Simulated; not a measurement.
# CaTiO3, PBE0: a self-consistent calculation at fixed positions

Program: an electronic-structure code (development build), plane waves with its own PAW datasets. The cell is a known structure type with other elements put in, at an estimated volume. It was generated, and needn't be a real material.

## Input

Lengths are in Å, energies in eV and positions fractional. Keys for the starting density, mixing and convergence are left out.

```yaml
crystal:
  lattice:
    - [3.955904, 0.0, 0.0]
    - [0.0, 3.955904, 0.0]
    - [0.0, 0.0, 3.955904]
  atoms:
    - { symbol: Ca, position: [0.0, 0.0, 0.0] }
    - { symbol: Ti, position: [0.5, 0.5, 0.5], spin: 1.0 }
    - { symbol: O, position: [0.5, 0.5, 0.0] }
    - { symbol: O, position: [0.0, 0.5, 0.5] }
    - { symbol: O, position: [0.5, 0.0, 0.5] }
kpoints:
  mp_grid: { grid: [3, 3, 3], shift: [0, 0, 0] }
magnetization:
  spin_polarized: true
scf:
  occupations: { method: fermi_dirac, width: 0.0405 }
hamiltonian:
  pseudopotentials: { kind: paw }
  xc: pbe0
basis:
  ecutwfc: 420
```

## Result

The hybrid ran on the mesh above. Its free energy and density were then corrected to a 5×5×5 mesh, by adding the change that a PBE run showed between the two meshes.

- Free energy: -6027.2817 eV per cell, -1205.4563 eV per atom (its zero depends on the PAW datasets)
- Valence electrons: 40
- k-points at the start of the run: 4
- Spin: collinear, with every site's spin moment under 0.01 μB

Electrons near each atom are the smooth valence density's integral over a sphere (radii in Å: Ca 1.40, Ti 1.40, O 0.95). The spheres may overlap, only waves up to 11 Å⁻¹ are summed, and the values aren't ionic charges.

| Atom | Electrons |
|---|---|
| Ca 1 | 8.25 |
| Ti 2 | 11.73 |
| O 3 | 5.74 |
| O 4 | 5.74 |
| O 5 | 5.74 |

Long-wave Fourier components of the smooth valence density, as its integral over the cell times exp(-iG·r), in electrons:

| h k l | d, Å | Re | Im |
|---|---|---|---|
| 0 0 1 | 3.956 | -6.94 | 0.00 |
| 0 1 0 | 3.956 | -6.94 | 0.00 |
| 1 0 0 | 3.956 | -6.94 | 0.00 |
| 0 1 1 | 2.797 | 7.55 | 0.00 |
| 0 1 -1 | 2.797 | 7.55 | 0.00 |
| 1 0 1 | 2.797 | 7.55 | 0.00 |
| 1 0 -1 | 2.797 | 7.55 | 0.00 |
| 1 1 0 | 2.797 | 7.55 | 0.00 |
| 1 -1 0 | 2.797 | 7.55 | 0.00 |
| 1 1 1 | 2.284 | 9.55 | 0.00 |
| 1 1 -1 | 2.284 | 9.55 | 0.00 |
| 1 -1 1 | 2.284 | 9.55 | 0.00 |
| 1 -1 -1 | 2.284 | 9.55 | 0.00 |
| 0 0 2 | 1.978 | 17.1 | 0.00 |

This state isn't known to be the ground state. A hybrid can settle in a wrong state on a partly filled d or f shell, so these values are doubtful.
